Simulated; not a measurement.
# Pd5Sn5, PBE: a self-consistent calculation at fixed positions

Program: an electronic-structure code (development build), plane waves with its own PAW datasets. The cell is a known structure type with other elements put in, at an estimated volume. It was generated, and needn't be a real material.

## Input

Lengths are in Å, energies in eV and positions fractional. Keys for the starting density, mixing and convergence are left out.

```yaml
crystal:
  lattice:
    - [0.0, 4.673801, 0.0]
    - [2.358897, -2.3369, -6.450597]
    - [-6.86895, 2.3369, 0.0]
  atoms:
    - { symbol: Pd, position: [0.0, 0.0, 0.0] }
    - { symbol: Pd, position: [0.256, 0.24, 0.728] }
    - { symbol: Pd, position: [0.744, 0.76, 0.272] }
    - { symbol: Pd, position: [0.109, 0.772, 0.554] }
    - { symbol: Pd, position: [0.891, 0.228, 0.446] }
    - { symbol: Sn, position: [0.5, 0.5, 0.5] }
    - { symbol: Sn, position: [0.155, 0.457, 0.147] }
    - { symbol: Sn, position: [0.845, 0.543, 0.853] }
    - { symbol: Sn, position: [0.382, 0.987, 0.223] }
    - { symbol: Sn, position: [0.618, 0.013, 0.777] }
kpoints:
  mp_grid: { grid: [4, 3, 3], shift: [0.0, 0.0, 0.0] }
magnetization:
  spin_polarized: false
scf:
  occupations: { method: fermi_dirac }
  lower_state_search: "off"
hamiltonian:
  pseudopotentials: { kind: paw }
  xc: pbe
basis:
  ecutwfc: 420
```

## Result

- Free energy: -64989.4309 eV per cell, -6498.9431 eV per atom (its zero depends on the PAW datasets)
- Energy extrapolated to zero smearing: -64989.3603 eV per cell
- Valence electrons: 160
- k-points at the start of the run: 19
- Spin: not polarised

Electrons near each atom are the smooth valence density's integral over a sphere (radii in Å: Pd 1.40, Sn 1.40). The spheres may overlap, only waves up to 11 Å⁻¹ are summed, and the values aren't ionic charges.

| Atom | Electrons |
|---|---|
| Pd 1 | 17.31 |
| Pd 2 | 17.26 |
| Pd 3 | 17.26 |
| Pd 4 | 17.21 |
| Pd 5 | 17.21 |
| Sn 6 | 12.22 |
| Sn 7 | 12.16 |
| Sn 8 | 12.16 |
| Sn 9 | 12.17 |
| Sn 10 | 12.17 |

Long-wave Fourier components of the smooth valence density, as its integral over the cell times exp(-iG·r), in electrons:

| h k l | d, Å | Re | Im |
|---|---|---|---|
| 0 0 1 | 6.451 | -12.3 | 0.00 |
| 0 1 0 | 6.451 | 11.5 | 0.00 |
| 0 1 -1 | 5.630 | -4.26 | 0.00 |
| 1 0 0 | 4.317 | 21.7 | 0.00 |
| 1 -1 1 | 4.317 | 21.7 | 0.00 |
| 1 0 1 | 4.019 | 15.1 | 0.00 |
| 1 -1 0 | 4.019 | 15.1 | 0.00 |
| 0 1 1 | 3.935 | 27.4 | 0.00 |
| 0 1 -2 | 3.388 | -11.9 | 0.00 |
| 0 2 -1 | 3.388 | 31.6 | 0.00 |
| 1 0 -1 | 3.271 | 0.06 | 0.00 |
| 1 -1 2 | 3.271 | 0.07 | 0.00 |
| 1 1 0 | 3.271 | -10.6 | 0.00 |
| 1 -2 1 | 3.271 | -10.6 | 0.00 |

This state isn't known to be the ground state.
